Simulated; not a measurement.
# In3Ni2, r2SCAN: a self-consistent calculation at fixed positions

Program: an electronic-structure code (development build), plane waves with its own PAW datasets. The cell matches entry 1538148 of the Crystallography Open Database, at 0.983 times its volume per atom.

## Input

Lengths are in Å, energies in eV and positions fractional. Keys for the starting density, mixing and convergence are left out.

```yaml
crystal:
  lattice:
    - [4.36148178, 0.0, 0.0]
    - [-2.18074089, 3.77715059, 0.0]
    - [0.0, 0.0, 5.26420014]
  atoms:
    - { symbol: In, position: [0.0, 0.0, 0.0] }
    - { symbol: In, position: [0.3333, 0.6667, 0.641] }
    - { symbol: In, position: [0.6667, 0.3333, 0.359] }
    - { symbol: Ni, position: [0.3333, 0.6667, 0.135] }
    - { symbol: Ni, position: [0.6667, 0.3333, 0.865] }
kpoints:
  mp_grid: { grid: [5, 5, 4], shift: [0.0, 0.0, 0.0] }
magnetization:
  spin_polarized: false
scf:
  occupations: { method: fermi_dirac, width: 0.0306 }
  lower_state_search: "off"
hamiltonian:
  pseudopotentials: { kind: paw }
  xc: r2scan
basis:
  ecutwfc: 500
```

## Result

- Free energy: -28527.1318 eV per cell, -5705.4264 eV per atom (its zero depends on the PAW datasets)
- Energy extrapolated to zero smearing: -28527.1278 eV per cell
- Valence electrons: 75
- k-points at the start of the run: 33
- Spin: not polarised

Electrons near each atom are the smooth valence density's integral over a sphere (radii in Å: In 1.40, Ni 1.38). The spheres may overlap, only waves up to 11 Å⁻¹ are summed, and the values aren't ionic charges.

| Atom | Electrons |
|---|---|
| In 1 | 11.68 |
| In 2 | 11.58 |
| In 3 | 11.58 |
| Ni 4 | 17.75 |
| Ni 5 | 17.75 |

Long-wave Fourier components of the smooth valence density, as its integral over the cell times exp(-iG·r), in electrons:

| h k l | d, Å | Re | Im |
|---|---|---|---|
| 0 0 1 | 5.264 | 18.8 | 0.00 |
| 1 -1 0 | 3.777 | -15.1 | 0.00 |
| 0 1 0 | 3.777 | -15.1 | 0.00 |
| 1 0 0 | 3.777 | -15.1 | 0.00 |
| 1 -1 1 | 3.069 | 11.1 | 0.00 |
| 1 -1 -1 | 3.069 | -4.18 | 0.00 |
| 0 1 1 | 3.069 | 11.1 | 0.00 |
| 0 1 -1 | 3.069 | -4.17 | 0.00 |
| 1 0 1 | 3.069 | -4.17 | 0.00 |
| 1 0 -1 | 3.069 | 11.1 | 0.00 |
| 0 0 2 | 2.632 | 0.86 | 0.00 |
| 1 -2 0 | 2.181 | 38.4 | 0.00 |
| 2 -1 0 | 2.181 | 38.4 | 0.00 |
| 1 1 0 | 2.181 | 38.4 | 0.00 |

This state isn't known to be the ground state.
